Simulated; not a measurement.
# Os2GeSiLa, a composed functional: a self-consistent calculation at fixed positions

Program: an electronic-structure code (development build), plane waves with its own PAW datasets. The cell is a crystal's, with a point defect. It was generated, and needn't be a real material.

## Input

Lengths are in Å, energies in eV and positions fractional. Keys for the starting density, mixing and convergence are left out.

```yaml
crystal:
  lattice:
    - [-0.020493, 4.248655, -0.007481]
    - [4.303371, -0.020493, 0.005189]
    - [2.135224, 2.123042, -5.051231]
  atoms:
    - { symbol: Os, position: [0.738647, 0.237329, 0.505236] }
    - { symbol: Os, position: [0.224524, 0.808988, 0.530492] }
    - { symbol: Ge, position: [0.422799, 0.371727, 0.240605] }
    - { symbol: Si, position: [0.665676, 0.664079, 0.742273] }
    - { symbol: La, position: [0.016582, 0.061983, 0.971109] }
kpoints:
  mp_grid: { grid: [5, 5, 4], shift: [0.0, 0.5, 0.5] }
magnetization:
  spin_polarized: false
scf:
  occupations: { method: fermi_dirac, width: 0.1045 }
  lower_state_search: "off"
hamiltonian:
  pseudopotentials: { kind: paw }
  xc: { exchange: { slater: 0.16, rpw86: 0.84 }, correlation: pbe }
basis:
  ecutwfc: 420
```

## Result

- Free energy: -33985.3546 eV per cell, -6797.0709 eV per atom (its zero depends on the PAW datasets)
- Energy extrapolated to zero smearing: -33985.3017 eV per cell
- Valence electrons: 61
- k-points at the start of the run: 50
- Spin: not polarised

Electrons near each atom are the smooth valence density's integral over a sphere (radii in Å: Os 1.40, Ge 1.40, Si 1.40, La 1.40). The spheres may overlap, only waves up to 11 Å⁻¹ are summed, and the values aren't ionic charges.

| Atom | Electrons |
|---|---|
| Os 1 | 15.03 |
| Os 2 | 15.09 |
| Ge 3 | 13.58 |
| Si 4 | 4.20 |
| La 5 | 8.29 |

Long-wave Fourier components of the smooth valence density, as its integral over the cell times exp(-iG·r), in electrons:

| h k l | d, Å | Re | Im |
|---|---|---|---|
| 0 0 1 | 5.050 | -17.9 | -5.13 |
| 0 1 0 | 3.962 | 1.88 | -9.31 |
| 0 1 1 | 3.955 | -10.9 | 6.64 |
| 1 0 1 | 3.921 | -0.68 | 8.86 |
| 1 0 0 | 3.911 | -3.87 | -3.98 |
| 1 -1 0 | 3.038 | -2.84 | -6.61 |
| 1 1 1 | 3.009 | -3.18 | -1.41 |
| 0 1 -1 | 2.655 | 7.08 | -7.93 |
| 0 1 2 | 2.648 | 14.5 | 4.33 |
| 1 0 2 | 2.643 | 9.03 | 5.49 |
| 1 0 -1 | 2.634 | 5.40 | -9.18 |
| 1 -1 1 | 2.608 | 15.4 | -4.27 |
| 1 -1 -1 | 2.598 | 19.6 | 13.2 |
| 1 1 2 | 2.586 | 15.7 | -12.1 |

This state isn't known to be the ground state.
